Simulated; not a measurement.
# PrCu2Os2, PBE: a self-consistent calculation at fixed positions

Program: an electronic-structure code (development build), plane waves with its own PAW datasets. The cell is a known structure type with other elements put in, then strained and with its atoms displaced. It was generated, and needn't be a real material.

## Input

Lengths are in Å, energies in eV and positions fractional. Keys for the starting density, mixing and convergence are left out.

```yaml
crystal:
  lattice:
    - [-0.001329, 4.07815, 0.000138]
    - [4.060314, -0.001329, 0.005691]
    - [2.022732, 2.038247, -4.852872]
  atoms:
    - { symbol: Pr, position: [0.981295, 0.953118, 0.992889] }
    - { symbol: Cu, position: [0.39063, 0.347187, 0.278212] }
    - { symbol: Cu, position: [0.638022, 0.622948, 0.738135] }
    - { symbol: Os, position: [0.784433, 0.268054, 0.489796] }
    - { symbol: Os, position: [0.202547, 0.787473, 0.516857] }
kpoints:
  mp_grid: { grid: [5, 5, 4], shift: [0.0, 0.5, 0.5] }
magnetization:
  spin_polarized: false
scf:
  occupations: { method: fermi_dirac }
  lower_state_search: "off"
hamiltonian:
  pseudopotentials: { kind: paw }
  xc: pbe
basis:
  ecutwfc: 420
```

## Result

- Free energy: -42949.9918 eV per cell, -8589.9984 eV per atom (its zero depends on the PAW datasets)
- Energy extrapolated to zero smearing: -42949.7844 eV per cell
- Valence electrons: 83
- k-points at the start of the run: 50
- Spin: not polarised

Electrons near each atom are the smooth valence density's integral over a sphere (radii in Å: Pr 1.40, Cu 1.40, Os 1.40). The spheres may overlap, only waves up to 11 Å⁻¹ are summed, and the values aren't ionic charges.

| Atom | Electrons |
|---|---|
| Pr 1 | 10.52 |
| Cu 2 | 19.67 |
| Cu 3 | 19.58 |
| Os 4 | 15.17 |
| Os 5 | 15.36 |

Long-wave Fourier components of the smooth valence density, as its integral over the cell times exp(-iG·r), in electrons:

| h k l | d, Å | Re | Im |
|---|---|---|---|
| 0 0 1 | 4.856 | -20.5 | 1.18 |
| 1 0 0 | 3.760 | -9.56 | 3.14 |
| 1 0 1 | 3.760 | -15.6 | 3.83 |
| 0 1 0 | 3.750 | -12.1 | -0.01 |
| 0 1 1 | 3.742 | -17.6 | 2.18 |
| 1 -1 0 | 2.878 | 16.9 | -9.72 |
| 1 1 1 | 2.876 | 16.0 | 3.67 |
| 1 0 -1 | 2.536 | 20.0 | -0.82 |
| 1 0 2 | 2.535 | 28.0 | -3.55 |
| 0 1 -1 | 2.535 | 26.4 | 4.19 |
| 0 1 2 | 2.528 | 28.9 | 0.63 |
| 1 -1 1 | 2.478 | 12.3 | 3.50 |
| 1 1 0 | 2.477 | 15.7 | -0.26 |
| 1 -1 -1 | 2.474 | 15.8 | 2.35 |

This state isn't known to be the ground state.
